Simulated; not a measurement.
# Si2Er2Ni2, PBE: a self-consistent calculation at fixed positions

Program: an electronic-structure code (development build), plane waves with its own PAW datasets. The cell is a known structure type with other elements put in, at an estimated volume. It was generated, and needn't be a real material.

## Input

Lengths are in Å, energies in eV and positions fractional. Keys for the starting density, mixing and convergence are left out.

```yaml
crystal:
  lattice:
    - [4.14003853, 0.0, 0.0]
    - [-2.07001876, 3.58537916, 0.0]
    - [0.0, 0.0, 7.18247566]
  atoms:
    - { symbol: Si, position: [0.3333, 0.6667, 0.75] }
    - { symbol: Si, position: [0.6666, 0.3333, 0.25] }
    - { symbol: Er, position: [0.0, 0.0, 0.0] }
    - { symbol: Er, position: [0.0, 0.0, 0.5] }
    - { symbol: Ni, position: [0.3333, 0.6667, 0.25] }
    - { symbol: Ni, position: [0.6666, 0.3333, 0.75] }
kpoints:
  mp_grid: { grid: [5, 5, 3], shift: [0.0, 0.0, 0.5] }
magnetization:
  spin_polarized: true
scf:
  occupations: { method: fermi_dirac }
hamiltonian:
  pseudopotentials: { kind: paw }
  xc: pbe
basis:
  ecutwfc: 420
```

## Result

- Free energy: -37129.7895 eV per cell, -6188.2983 eV per atom (its zero depends on the PAW datasets)
- Energy extrapolated to zero smearing: -37129.6263 eV per cell
- Valence electrons: 88
- k-points at the start of the run: 38 (the crystal's symmetry wasn't imposed)
- Spin: collinear
- Total spin moment of the cell: about 0.0 μB

Electrons near each atom are the smooth valence density's integral over a sphere (radii in Å: Si 1.40, Er 1.40, Ni 1.38). The spheres may overlap, only waves up to 11 Å⁻¹ are summed, and the values aren't ionic charges. The spin moments are the program's own, from other spheres that don't overlap.

| Atom | Electrons | Spin moment, μB |
|---|---|---|
| Si 1 | 3.47 | 0.00 |
| Si 2 | 3.47 | 0.00 |
| Er 3 | 19.98 | 2.64 |
| Er 4 | 19.98 | -2.64 |
| Ni 5 | 17.81 | 0.00 |
| Ni 6 | 17.81 | 0.00 |

Long-wave Fourier components of the smooth valence density, as the integral over the cell of the density times exp(-iG·r), in electrons:

| h k l | d, Å | Re | Im |
|---|---|---|---|
| 0 0 2 | 3.591 | -0.70 | 0.00 |
| 0 1 0 | 3.585 | 15.7 | 0.00 |
| 1 0 0 | 3.585 | 15.7 | -0.01 |
| 1 -1 0 | 3.585 | 15.7 | -0.01 |
| 0 1 1 | 3.208 | 22.1 | 0.00 |
| 0 1 -1 | 3.208 | -22.1 | 0.00 |
| 1 0 1 | 3.208 | -22.1 | -0.01 |
| 1 0 -1 | 3.208 | 22.1 | 0.01 |
| 1 -1 1 | 3.208 | 22.1 | 0.01 |
| 1 -1 -1 | 3.208 | -22.1 | -0.01 |
| 0 1 2 | 2.537 | 38.5 | 0.00 |
| 0 1 -2 | 2.537 | 38.5 | 0.00 |
| 1 0 2 | 2.537 | 38.5 | 0.00 |
| 1 0 -2 | 2.537 | 38.5 | 0.00 |

This state isn't known to be the ground state. An open f shell has many self-consistent states, and a run often ends in a higher one.
